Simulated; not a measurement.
# Dy4As4Se4, r2SCAN: a self-consistent calculation at fixed positions

Program: an electronic-structure code (development build), plane waves with its own PAW datasets. The cell is a known structure type with other elements put in, at an estimated volume. It was generated, and needn't be a real material.

## Input

Lengths are in Å, energies in eV and positions fractional. Keys for the starting density, mixing and convergence are left out.

```yaml
crystal:
  lattice:
    - [7.351926, 0.0, 0.0]
    - [0.0, 3.947721, 0.0]
    - [0.0, 0.0, 9.641046]
  atoms:
    - { symbol: Dy, position: [0.22995, 0.25, 0.34109] }
    - { symbol: Dy, position: [0.27005, 0.75, 0.84109] }
    - { symbol: Dy, position: [0.72995, 0.25, 0.15891] }
    - { symbol: Dy, position: [0.77005, 0.75, 0.65891] }
    - { symbol: As, position: [0.09664, 0.25, 0.03949] }
    - { symbol: As, position: [0.40336, 0.75, 0.53949] }
    - { symbol: As, position: [0.59664, 0.25, 0.46051] }
    - { symbol: As, position: [0.90336, 0.75, 0.96051] }
    - { symbol: Se, position: [0.08512, 0.25, 0.64832] }
    - { symbol: Se, position: [0.41488, 0.75, 0.14832] }
    - { symbol: Se, position: [0.58512, 0.25, 0.85168] }
    - { symbol: Se, position: [0.91488, 0.75, 0.35168] }
kpoints:
  mp_grid: { grid: [3, 5, 2], shift: [0.5, 0.0, 0.0] }
magnetization:
  spin_polarized: false
scf:
  occupations: { method: gaussian, width: 0.1647 }
  lower_state_search: standard
hamiltonian:
  pseudopotentials: { kind: paw }
  xc: r2scan
basis:
  ecutwfc: 500
```

## Result

- Free energy: -83842.3729 eV per cell, -6986.8644 eV per atom (its zero depends on the PAW datasets)
- Energy extrapolated to zero smearing: -83842.0628 eV per cell
- Valence electrons: 204
- k-points at the start of the run: 12
- Spin: not polarised

Electrons near each atom are the smooth valence density's integral over a sphere (radii in Å: Dy 1.40, As 1.40, Se 1.40). The spheres may overlap, only waves up to 11 Å⁻¹ are summed, and the values aren't ionic charges.

| Atom | Electrons |
|---|---|
| Dy 1 | 17.75 |
| Dy 2 | 17.75 |
| Dy 3 | 17.75 |
| Dy 4 | 17.75 |
| As 5 | 14.11 |
| As 6 | 14.11 |
| As 7 | 14.11 |
| As 8 | 14.11 |
| Se 9 | 15.08 |
| Se 10 | 15.08 |
| Se 11 | 15.08 |
| Se 12 | 15.08 |

Long-wave Fourier components of the smooth valence density, as its integral over the cell times exp(-iG·r), in electrons:

| h k l | d, Å | Re | Im |
|---|---|---|---|
| 1 0 1 | 5.846 | 8.20 | 0.00 |
| 1 0 -1 | 5.846 | 8.20 | 0.00 |
| 0 0 2 | 4.821 | 1.78 | 0.00 |
| 1 0 2 | 4.031 | 16.3 | 0.00 |
| 1 0 -2 | 4.031 | -16.3 | 0.00 |
| 2 0 0 | 3.676 | -15.8 | 0.00 |
| 0 1 1 | 3.653 | -19.6 | 0.00 |
| 0 1 -1 | 3.653 | 19.6 | 0.00 |
| 2 0 1 | 3.435 | 12.1 | 0.00 |
| 2 0 -1 | 3.435 | -12.1 | 0.00 |
| 1 1 1 | 3.272 | 19.0 | 0.00 |
| 1 1 -1 | 3.272 | 19.0 | 0.00 |
| 1 -1 1 | 3.272 | -19.0 | 0.00 |
| 1 -1 -1 | 3.272 | -19.0 | 0.00 |

This state isn't known to be the ground state.
